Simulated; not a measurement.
# Co2P4, BLYP: a self-consistent calculation at fixed positions

Program: an electronic-structure code (development build), plane waves with its own PAW datasets. The cell is a known structure type with other elements put in, at an estimated volume. It was generated, and needn't be a real material.

## Input

Lengths are in Å, energies in eV and positions fractional. Keys for the starting density, mixing and convergence are left out.

```yaml
crystal:
  lattice:
    - [4.530258, 0.0, 0.0]
    - [0.0, 5.517294, 0.0]
    - [0.0, 0.0, 3.374224]
  atoms:
    - { symbol: Co, position: [0.0, 0.0, 0.0] }
    - { symbol: Co, position: [0.5, 0.5, 0.5] }
    - { symbol: P, position: [0.2017, 0.3691, 0.0] }
    - { symbol: P, position: [0.7983, 0.6309, 0.0] }
    - { symbol: P, position: [0.7017, 0.1309, 0.5] }
    - { symbol: P, position: [0.2983, 0.8691, 0.5] }
kpoints:
  mp_grid: { grid: [4, 3, 5], shift: [0.0, 0.5, 0.5] }
magnetization:
  spin_polarized: false
scf:
  occupations: { method: fermi_dirac, width: 0.0283 }
  lower_state_search: "off"
hamiltonian:
  pseudopotentials: { kind: paw }
  xc: blyp
basis:
  ecutwfc: 420
```

## Result

- Free energy: -13309.2405 eV per cell, -2218.2067 eV per atom (its zero depends on the PAW datasets)
- Energy extrapolated to zero smearing: -13309.2284 eV per cell
- Valence electrons: 54
- k-points at the start of the run: 18
- Spin: not polarised

Electrons near each atom are the smooth valence density's integral over a sphere (radii in Å: Co 1.39, P 1.39). The spheres may overlap, only waves up to 11 Å⁻¹ are summed, and the values aren't ionic charges.

| Atom | Electrons |
|---|---|
| Co 1 | 17.47 |
| Co 2 | 17.47 |
| P 3 | 4.75 |
| P 4 | 4.75 |
| P 5 | 4.75 |
| P 6 | 4.75 |

Long-wave Fourier components of the smooth valence density, as the integral over the cell of the density times exp(-iG·r), in electrons:

| h k l | d, Å | Re | Im |
|---|---|---|---|
| 1 1 0 | 3.501 | 25.2 | 0.00 |
| 1 -1 0 | 3.501 | 25.2 | 0.00 |
| 0 1 1 | 2.879 | 20.4 | 0.00 |
| 0 1 -1 | 2.879 | 20.4 | 0.00 |
| 0 2 0 | 2.759 | 23.7 | 0.00 |
| 1 0 1 | 2.706 | 25.6 | 0.00 |
| 1 0 -1 | 2.706 | 25.6 | 0.00 |
| 1 1 1 | 2.430 | -2.70 | 0.00 |
| 1 1 -1 | 2.430 | -2.70 | 0.00 |
| 1 -1 1 | 2.430 | 2.70 | 0.00 |
| 1 -1 -1 | 2.430 | 2.70 | 0.00 |
| 1 2 0 | 2.356 | 3.22 | 0.00 |
| 1 -2 0 | 2.356 | -3.22 | 0.00 |
| 2 0 0 | 2.265 | 18.7 | 0.00 |

This state isn't known to be the ground state. Spin polarisation was switched off, and a magnetic state may lie much lower.
